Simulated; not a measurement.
# Rh2AsP2, r2SCAN with spin-orbit coupling: a self-consistent calculation at fixed positions

Program: an electronic-structure code (development build), plane waves with its own PAW datasets. The cell is a known structure type with other elements put in, at an estimated volume. It was generated, and needn't be a real material.

## Input

Lengths are in Å, energies in eV and positions fractional. Keys for the starting density, mixing and convergence are left out.

```yaml
crystal:
  lattice:
    - [0.0, 3.836516, 0.0]
    - [3.836516, 0.0, 0.0]
    - [1.918258, 1.918258, -4.602546]
  atoms:
    - { symbol: Rh, position: [0.75, 0.25, 0.5], spin: 1, spin_axis: [0.35905, 0.35905, -0.86149] }
    - { symbol: Rh, position: [0.25, 0.75, 0.5], spin: 1, spin_axis: [0.35905, 0.35905, -0.86149] }
    - { symbol: As, position: [0.0, 0.0, 0.0] }
    - { symbol: P, position: [0.375, 0.375, 0.25] }
    - { symbol: P, position: [0.625, 0.625, 0.75] }
kpoints:
  mp_grid: { grid: [5, 5, 4], shift: [0.0, 0.0, 0.5] }
magnetization:
  noncollinear: true
  spin_orbit: true
scf:
  occupations: { method: cold, width: 0.0249 }
hamiltonian:
  pseudopotentials: { kind: paw_fr }
  xc: r2scan
basis:
  ecutwfc: 500
```

## Result

- Free energy: -19196.4685 eV per cell, -3839.2937 eV per atom (its zero depends on the PAW datasets)
- Energy extrapolated to zero smearing: -19196.4685 eV per cell
- Valence electrons: 59
- k-points at the start of the run: 30
- Spin: spinor wavefunctions, with every site's spin moment under 0.01 μB

Electrons near each atom are the smooth valence density's integral over a sphere (radii in Å: Rh 1.40, As 1.40, P 1.39). The spheres may overlap, only waves up to 11 Å⁻¹ are summed, and the values aren't ionic charges.

| Atom | Electrons |
|---|---|
| Rh 1 | 17.09 |
| Rh 2 | 17.09 |
| As 3 | 13.92 |
| P 4 | 5.56 |
| P 5 | 5.56 |

Long-wave Fourier components of the smooth valence density, as its integral over the cell times exp(-iG·r), in electrons:

| h k l | d, Å | Re | Im |
|---|---|---|---|
| 0 0 1 | 4.603 | -15.1 | 0.00 |
| 0 1 0 | 3.541 | 7.70 | 0.00 |
| 0 1 1 | 3.541 | 7.70 | 0.00 |
| 1 0 0 | 3.541 | 7.70 | 0.00 |
| 1 0 1 | 3.541 | 7.70 | 0.00 |
| 1 1 1 | 2.713 | -7.65 | 0.00 |
| 1 -1 0 | 2.713 | -7.66 | 0.00 |
| 0 1 2 | 2.396 | 9.83 | 0.00 |
| 0 1 -1 | 2.396 | 9.83 | 0.00 |
| 1 0 2 | 2.396 | 9.83 | 0.00 |
| 1 0 -1 | 2.396 | 9.83 | 0.00 |
| 1 1 0 | 2.337 | 24.9 | 0.00 |
| 1 1 2 | 2.337 | 24.9 | 0.00 |
| 1 -1 1 | 2.337 | 24.9 | 0.00 |

This state isn't known to be the ground state.
